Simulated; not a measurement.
# BiS, r2SCAN with spin-orbit coupling: a self-consistent calculation at fixed positions

Program: an electronic-structure code (development build), plane waves with its own PAW datasets. The cell is a known structure type with other elements put in, at an estimated volume. It was generated, and needn't be a real material.

## Input

Lengths are in Å, energies in eV and positions fractional. Keys for the starting density, mixing and convergence are left out.

```yaml
crystal:
  lattice:
    - [0.0, 3.012692, 3.012692]
    - [3.012692, 0.0, 3.012692]
    - [3.012692, 3.012692, 0.0]
  atoms:
    - { symbol: Bi, position: [0.0, 0.0, 0.0] }
    - { symbol: S, position: [0.25, 0.25, 0.25] }
kpoints:
  mp_grid: { grid: [5, 5, 5], shift: [0.0, 0.0, 0.0] }
magnetization:
  noncollinear: true
  spin_orbit: true
scf:
  occupations: { method: fermi_dirac }
hamiltonian:
  pseudopotentials: { kind: paw_fr }
  xc: r2scan
basis:
  ecutwfc: 500
```

## Result

- Free energy: -13281.9655 eV per cell, -6640.9827 eV per atom (its zero depends on the PAW datasets)
- Energy extrapolated to zero smearing: -13281.9464 eV per cell
- Valence electrons: 21
- k-points at the start of the run: 10
- Spin: spinor wavefunctions, with every site's spin moment under 0.01 μB

Electrons near each atom are the smooth valence density's integral over a sphere (radii in Å: Bi 1.40, S 1.32). The spheres may overlap, only waves up to 11 Å⁻¹ are summed, and the values aren't ionic charges.

| Atom | Electrons |
|---|---|
| Bi 1 | 12.90 |
| S 2 | 5.44 |

Long-wave Fourier components of the smooth valence density, as its integral over the cell times exp(-iG·r), in electrons:

| h k l | d, Å | Re | Im |
|---|---|---|---|
| 0 0 1 | 3.479 | 9.07 | -3.29 |
| 0 1 0 | 3.479 | 9.07 | -3.29 |
| 1 0 0 | 3.479 | 9.07 | -3.29 |
| 1 1 1 | 3.479 | 9.07 | 3.29 |
| 0 1 1 | 3.013 | 5.29 | 0.00 |
| 1 0 1 | 3.013 | 5.29 | 0.00 |
| 1 1 0 | 3.013 | 5.29 | 0.00 |
| 1 2 1 | 2.130 | 6.03 | 0.00 |
| 2 1 1 | 2.130 | 6.03 | 0.00 |
| 0 1 -1 | 2.130 | 6.03 | 0.00 |
| 1 0 -1 | 2.130 | 6.03 | 0.00 |
| 1 1 2 | 2.130 | 6.03 | 0.00 |
| 1 -1 0 | 2.130 | 6.03 | 0.00 |
| 0 1 2 | 1.817 | 3.61 | 0.44 |

This state isn't known to be the ground state.
